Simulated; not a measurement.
# Cs2MoCl6, revPBE: a self-consistent calculation at fixed positions

Program: an electronic-structure code (development build), plane waves with its own PAW datasets. The cell is a crystal's, with a point defect. It was generated, and needn't be a real material.

## Input

Lengths are in Å, energies in eV and positions fractional. Keys for the starting density, mixing and convergence are left out.

```yaml
crystal:
  lattice:
    - [-0.052916, 5.164759, 5.163761]
    - [5.411195, -0.01888, 5.129725]
    - [5.390273, 5.109801, 0.002042]
  atoms:
    - { symbol: Cs, position: [0.765772, 0.760056, 0.771879] }
    - { symbol: Cs, position: [0.248871, 0.243883, 0.248252] }
    - { symbol: Mo, position: [0.444296, 0.575156, 0.487334] }
    - { symbol: Cl, position: [0.242409, 0.67556, 0.797867] }
    - { symbol: Cl, position: [0.755302, 0.255933, 0.742189] }
    - { symbol: Cl, position: [0.754862, 0.316231, 0.25012] }
    - { symbol: Cl, position: [0.212187, 0.738321, 0.265471] }
    - { symbol: Cl, position: [0.749407, 0.750388, 0.305767] }
    - { symbol: Cl, position: [0.241576, 0.302685, 0.774583] }
kpoints:
  mp_grid: { grid: [3, 3, 3], shift: [0.5, 0.5, 0.5] }
magnetization:
  spin_polarized: false
scf:
  occupations: { method: gaussian, width: 0.1468 }
  lower_state_search: "off"
hamiltonian:
  pseudopotentials: { kind: paw }
  xc: revpbe
basis:
  ecutwfc: 420
```

## Result

- Free energy: -22819.8401 eV per cell, -2535.5378 eV per atom (its zero depends on the PAW datasets)
- Energy extrapolated to zero smearing: -22819.7463 eV per cell
- Valence electrons: 74
- k-points at the start of the run: 14
- Spin: not polarised

Electrons near each atom are the smooth valence density's integral over a sphere (radii in Å: Cs 1.40, Mo 1.40, Cl 1.28). The spheres may overlap, only waves up to 11 Å⁻¹ are summed, and the values aren't ionic charges.

| Atom | Electrons |
|---|---|
| Cs 1 | 6.71 |
| Cs 2 | 6.71 |
| Mo 3 | 12.24 |
| Cl 4 | 6.26 |
| Cl 5 | 6.15 |
| Cl 6 | 6.17 |
| Cl 7 | 6.20 |
| Cl 8 | 6.16 |
| Cl 9 | 6.21 |

Long-wave Fourier components of the smooth valence density, as the integral over the cell of the density times exp(-iG·r), in electrons:

| h k l | d, Å | Re | Im |
|---|---|---|---|
| 1 0 0 | 6.099 | -7.89 | -3.56 |
| 0 1 0 | 6.046 | -17.4 | 5.15 |
| 1 1 1 | 6.020 | -16.8 | 1.62 |
| 0 0 1 | 6.014 | -10.9 | -0.81 |
| 0 1 1 | 5.427 | 9.17 | -6.70 |
| 1 0 1 | 5.146 | 8.95 | 1.00 |
| 1 1 0 | 5.146 | 8.94 | 2.50 |
| 1 -1 0 | 3.760 | 6.14 | 7.57 |
| 1 0 -1 | 3.745 | 8.63 | -0.20 |
| 1 2 1 | 3.723 | 11.1 | 0.72 |
| 1 1 2 | 3.708 | 6.82 | -4.82 |
| 2 1 1 | 3.651 | 7.97 | 1.97 |
| 0 1 -1 | 3.626 | 5.87 | -4.14 |
| 1 -1 -1 | 3.260 | -1.70 | -4.87 |

This state isn't known to be the ground state.
